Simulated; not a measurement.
# CoF3, r2SCAN: a self-consistent calculation at fixed positions

Program: an electronic-structure code (development build), plane waves with its own PAW datasets. The cell is a known structure type with other elements put in, at an estimated volume. It was generated, and needn't be a real material.

## Input

Lengths are in Å, energies in eV and positions fractional. Keys for the starting density, mixing and convergence are left out.

```yaml
crystal:
  lattice:
    - [3.76930195, 0.0, 0.0]
    - [0.0, 3.76930195, 0.0]
    - [0.0, 0.0, 3.76930195]
  symmetry: { detect: false, time_reversal: true }
  atoms:
    - { symbol: Co, position: [0.0, 0.0, 0.0], spin: 4.0 }
    - { symbol: F, position: [0.5, 0.0, 0.0] }
    - { symbol: F, position: [0.0, 0.5, 0.0] }
    - { symbol: F, position: [0.0, 0.0, 0.5] }
kpoints:
  mp_grid: { grid: [5, 5, 5], shift: [0.5, 0.5, 0.5] }
magnetization:
  spin_polarized: true
scf:
  occupations: { method: fermi_dirac }
hamiltonian:
  pseudopotentials: { kind: paw }
  xc: r2scan
basis:
  ecutwfc: 500
```

## Result

- Free energy: -7560.3739 eV per cell, -1890.0935 eV per atom (its zero depends on the PAW datasets)
- Energy extrapolated to zero smearing: -7560.3432 eV per cell
- Valence electrons: 38
- k-points at the start of the run: 63
- Spin: collinear
- Total spin moment of the cell: about 3.9 μB

Electrons near each atom are the smooth valence density's integral over a sphere (radii in Å: Co 1.39, F 0.96). The spheres may overlap, only waves up to 11 Å⁻¹ are summed, and the values aren't ionic charges. The spin moments are the program's own, from other spheres that don't overlap.

| Atom | Electrons | Spin moment, μB |
|---|---|---|
| Co 1 | 17.30 | 3.07 |
| F 2 | 6.75 | 0.21 |
| F 3 | 6.75 | 0.21 |
| F 4 | 6.76 | 0.18 |

Long-wave Fourier components of the smooth valence density, as the integral over the cell of the density times exp(-iG·r), in electrons:

| h k l | d, Å | Re | Im |
|---|---|---|---|
| 0 0 1 | 3.769 | 19.3 | 0.00 |
| 0 1 0 | 3.769 | 19.4 | 0.00 |
| 1 0 0 | 3.769 | 19.4 | 0.00 |
| 0 1 1 | 2.665 | 6.34 | 0.00 |
| 0 1 -1 | 2.665 | 6.34 | 0.00 |
| 1 0 1 | 2.665 | 6.34 | 0.00 |
| 1 0 -1 | 2.665 | 6.34 | 0.00 |
| 1 1 0 | 2.665 | 6.31 | 0.00 |
| 1 -1 0 | 2.665 | 6.42 | 0.00 |
| 1 1 1 | 2.176 | -2.95 | 0.00 |
| 1 1 -1 | 2.176 | -2.95 | 0.00 |
| 1 -1 1 | 2.176 | -2.90 | 0.00 |
| 1 -1 -1 | 2.176 | -2.90 | 0.00 |
| 0 0 2 | 1.885 | 20.2 | 0.00 |

This state isn't known to be the ground state.
